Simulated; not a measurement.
# Pb2Rh2, PBE: a self-consistent calculation at fixed positions

Program: an electronic-structure code (development build), plane waves with its own PAW datasets. The cell is a known structure type with other elements put in, at an estimated volume. It was generated, and needn't be a real material.

## Input

Lengths are in Å, energies in eV and positions fractional. Keys for the starting density, mixing and convergence are left out.

```yaml
crystal:
  lattice:
    - [3.990795, 0.0, 0.0]
    - [-1.995397, 3.45613, 0.0]
    - [0.0, 0.0, 5.562926]
  atoms:
    - { symbol: Pb, position: [0.3333, 0.6667, 0.25] }
    - { symbol: Pb, position: [0.6666, 0.3333, 0.75] }
    - { symbol: Rh, position: [0.0, 0.0, 0.0] }
    - { symbol: Rh, position: [0.0, 0.0, 0.5] }
kpoints:
  mp_grid: { grid: [5, 5, 3], shift: [0.0, 0.0, 0.5] }
magnetization:
  spin_polarized: false
scf:
  occupations: { method: cold, width: 0.1587 }
  lower_state_search: "off"
hamiltonian:
  pseudopotentials: { kind: paw }
  xc: pbe
basis:
  ecutwfc: 420
```

## Result

- Free energy: -36618.4652 eV per cell, -9154.6163 eV per atom (its zero depends on the PAW datasets)
- Energy extrapolated to zero smearing: -36618.4627 eV per cell
- Valence electrons: 62
- k-points at the start of the run: 18
- Spin: not polarised

Electrons near each atom are the smooth valence density's integral over a sphere (radii in Å: Pb 1.40, Rh 1.40). The spheres may overlap, only waves up to 11 Å⁻¹ are summed, and the values aren't ionic charges.

| Atom | Electrons |
|---|---|
| Pb 1 | 12.27 |
| Pb 2 | 12.27 |
| Rh 3 | 16.49 |
| Rh 4 | 16.49 |

Long-wave Fourier components of the smooth valence density, as the integral over the cell of the density times exp(-iG·r), in electrons:

| h k l | d, Å | Re | Im |
|---|---|---|---|
| 0 1 0 | 3.456 | 15.4 | 0.00 |
| 1 0 0 | 3.456 | 15.4 | 0.00 |
| 1 -1 0 | 3.456 | 15.4 | 0.00 |
| 0 1 1 | 2.936 | 12.6 | 0.00 |
| 0 1 -1 | 2.936 | -12.6 | 0.00 |
| 1 0 1 | 2.936 | -12.6 | 0.00 |
| 1 0 -1 | 2.936 | 12.6 | 0.00 |
| 1 -1 1 | 2.936 | 12.6 | 0.00 |
| 1 -1 -1 | 2.936 | -12.6 | 0.00 |
| 0 0 2 | 2.781 | 6.26 | 0.00 |
| 0 1 2 | 2.167 | 19.9 | 0.00 |
| 0 1 -2 | 2.167 | 19.9 | 0.00 |
| 1 0 2 | 2.167 | 19.9 | 0.00 |
| 1 0 -2 | 2.167 | 19.9 | 0.00 |

This state isn't known to be the ground state.
